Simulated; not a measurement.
# Li4Ir6As2Sb2, r2SCAN: a self-consistent calculation at fixed positions

Program: an electronic-structure code (development build), plane waves with its own PAW datasets. The cell is a stack of two films. It was generated, and needn't be a real material.

## Input

Lengths are in Å, energies in eV and positions fractional. Keys for the starting density, mixing and convergence are left out.

```yaml
crystal:
  lattice:
    - [4.650584, -0.009288, -0.003286]
    - [-2.316738, -4.251914, -0.000917]
    - [-0.009742, 0.008244, 14.006065]
  atoms:
    - { symbol: Li, position: [0.212367, 0.98322, 0.184367] }
    - { symbol: Li, position: [0.361532, 0.221294, 0.393949] }
    - { symbol: Ir, position: [0.68003, 0.926503, 0.070083] }
    - { symbol: Ir, position: [0.746909, 0.09778, 0.277228] }
    - { symbol: Ir, position: [0.275166, 0.413644, 0.042529] }
    - { symbol: Ir, position: [0.296003, 0.53543, 0.23644] }
    - { symbol: Ir, position: [0.761677, 0.44514, 0.123337] }
    - { symbol: Ir, position: [0.857077, 0.622554, 0.313094] }
    - { symbol: As, position: [0.885839, 0.389054, 0.500464] }
    - { symbol: As, position: [0.852476, 0.388907, 0.779391] }
    - { symbol: Sb, position: [0.15083, 0.972737, 0.635266] }
    - { symbol: Sb, position: [0.591934, 0.701242, 0.91979] }
    - { symbol: Li, position: [0.5744, 0.738305, 0.62599] }
    - { symbol: Li, position: [0.245788, 0.044672, 0.922438] }
kpoints:
  mp_grid: { grid: [5, 4, 2], shift: [0.5, 0.5, 0.0] }
magnetization:
  spin_polarized: false
scf:
  occupations: { method: fermi_dirac }
  lower_state_search: "off"
hamiltonian:
  pseudopotentials: { kind: paw }
  xc: r2scan
basis:
  ecutwfc: 500
```

## Result

- Free energy: -95234.5994 eV per cell, -6802.4714 eV per atom (its zero depends on the PAW datasets)
- Energy extrapolated to zero smearing: -95234.4359 eV per cell
- Valence electrons: 174
- k-points at the start of the run: 20
- Spin: not polarised

Electrons near each atom are the smooth valence density's integral over a sphere (radii in Å: Li 1.40, Ir 1.40, As 1.40, Sb 1.40). The spheres may overlap, only waves up to 11 Å⁻¹ are summed, and the values aren't ionic charges.

| Atom | Electrons |
|---|---|
| Li 1 | 3.45 |
| Li 2 | 2.83 |
| Ir 3 | 16.48 |
| Ir 4 | 16.18 |
| Ir 5 | 16.59 |
| Ir 6 | 16.19 |
| Ir 7 | 16.21 |
| Ir 8 | 16.14 |
| As 9 | 13.70 |
| As 10 | 13.63 |
| Sb 11 | 12.96 |
| Sb 12 | 13.65 |
| Li 13 | 2.72 |
| Li 14 | 2.84 |

Long-wave Fourier components of the smooth valence density, as its integral over the cell times exp(-iG·r), in electrons:

| h k l | d, Å | Re | Im |
|---|---|---|---|
| 0 0 1 | 14.006 | 25.5 | -39.7 |
| 0 0 2 | 7.003 | -10.4 | -18.3 |
| 0 0 3 | 4.669 | 11.3 | 7.41 |
| 0 1 0 | 4.256 | -29.0 | -4.16 |
| 1 0 0 | 4.088 | 8.05 | 31.1 |
| 1 -1 0 | 4.074 | -8.79 | 10.9 |
| 0 1 -1 | 4.074 | -8.12 | -5.20 |
| 0 1 1 | 4.071 | -7.89 | 20.5 |
| 1 0 -1 | 3.926 | -37.1 | -2.09 |
| 1 0 1 | 3.922 | -14.9 | 8.14 |
| 1 -1 -1 | 3.913 | 4.15 | 22.8 |
| 1 -1 1 | 3.912 | 31.4 | 28.4 |
| 0 1 -2 | 3.639 | 7.54 | 7.67 |
| 0 1 2 | 3.635 | -3.24 | -8.34 |

This state isn't known to be the ground state.
